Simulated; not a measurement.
# Na4Mg2Pb2, r2SCAN: a self-consistent calculation at fixed positions

Program: an electronic-structure code (development build), plane waves with its own PAW datasets. The cell is strained, with displaced atoms. It was generated, and needn't be a real material.

## Input

Lengths are in Å, energies in eV and positions fractional. Keys for the starting density, mixing and convergence are left out.

```yaml
crystal:
  lattice:
    - [5.143812, -0.03141, 0.008588]
    - [-2.599108, 4.440294, -0.019873]
    - [0.017094, -0.035805, 10.233517]
  atoms:
    - { symbol: Na, position: [0.328196, 0.653196, 0.590002] }
    - { symbol: Na, position: [0.656862, 0.306822, 0.087291] }
    - { symbol: Na, position: [0.335628, 0.680697, 0.918931] }
    - { symbol: Na, position: [0.674025, 0.360466, 0.421129] }
    - { symbol: Mg, position: [0.020753, 0.020126, 0.26072] }
    - { symbol: Mg, position: [0.000702, 0.003644, 0.760358] }
    - { symbol: Pb, position: [0.325649, 0.649636, 0.2549] }
    - { symbol: Pb, position: [0.650363, 0.310982, 0.761348] }
kpoints:
  mp_grid: { grid: [4, 4, 2], shift: [0.5, 0.5, 0.0] }
magnetization:
  spin_polarized: false
scf:
  occupations: { method: fermi_dirac }
  lower_state_search: "off"
hamiltonian:
  pseudopotentials: { kind: paw }
  xc: r2scan
basis:
  ecutwfc: 500
```

## Result

- Free energy: -33650.9052 eV per cell, -4206.3631 eV per atom (its zero depends on the PAW datasets)
- Energy extrapolated to zero smearing: -33650.8985 eV per cell
- Valence electrons: 84
- k-points at the start of the run: 16
- Spin: not polarised

Electrons near each atom are the smooth valence density's integral over a sphere (radii in Å: Na 1.40, Mg 1.40, Pb 1.40). The spheres may overlap, only waves up to 11 Å⁻¹ are summed, and the values aren't ionic charges.

| Atom | Electrons |
|---|---|
| Na 1 | 8.22 |
| Na 2 | 8.23 |
| Na 3 | 8.24 |
| Na 4 | 8.23 |
| Mg 5 | 8.81 |
| Mg 6 | 8.81 |
| Pb 7 | 12.17 |
| Pb 8 | 12.17 |

Long-wave Fourier components of the smooth valence density, as the integral over the cell of the density times exp(-iG·r), in electrons:

| h k l | d, Å | Re | Im |
|---|---|---|---|
| 0 0 1 | 10.233 | 0.54 | 0.20 |
| 0 0 2 | 5.117 | -23.9 | 3.71 |
| 1 -1 0 | 4.471 | -8.97 | 0.52 |
| 0 1 0 | 4.424 | -8.75 | -2.30 |
| 1 0 0 | 4.423 | -9.68 | -2.05 |
| 1 -1 1 | 4.106 | 1.92 | -1.22 |
| 1 -1 -1 | 4.087 | -6.33 | 0.82 |
| 0 1 -1 | 4.071 | -0.75 | -3.04 |
| 1 0 -1 | 4.061 | 3.65 | 1.51 |
| 1 0 1 | 4.059 | -5.92 | -0.81 |
| 0 1 1 | 4.051 | 6.08 | 0.99 |
| 0 0 3 | 3.411 | -0.90 | 0.13 |
| 1 -1 2 | 3.377 | -11.6 | 1.01 |
| 0 1 -2 | 3.358 | -12.6 | 1.12 |

This state isn't known to be the ground state.
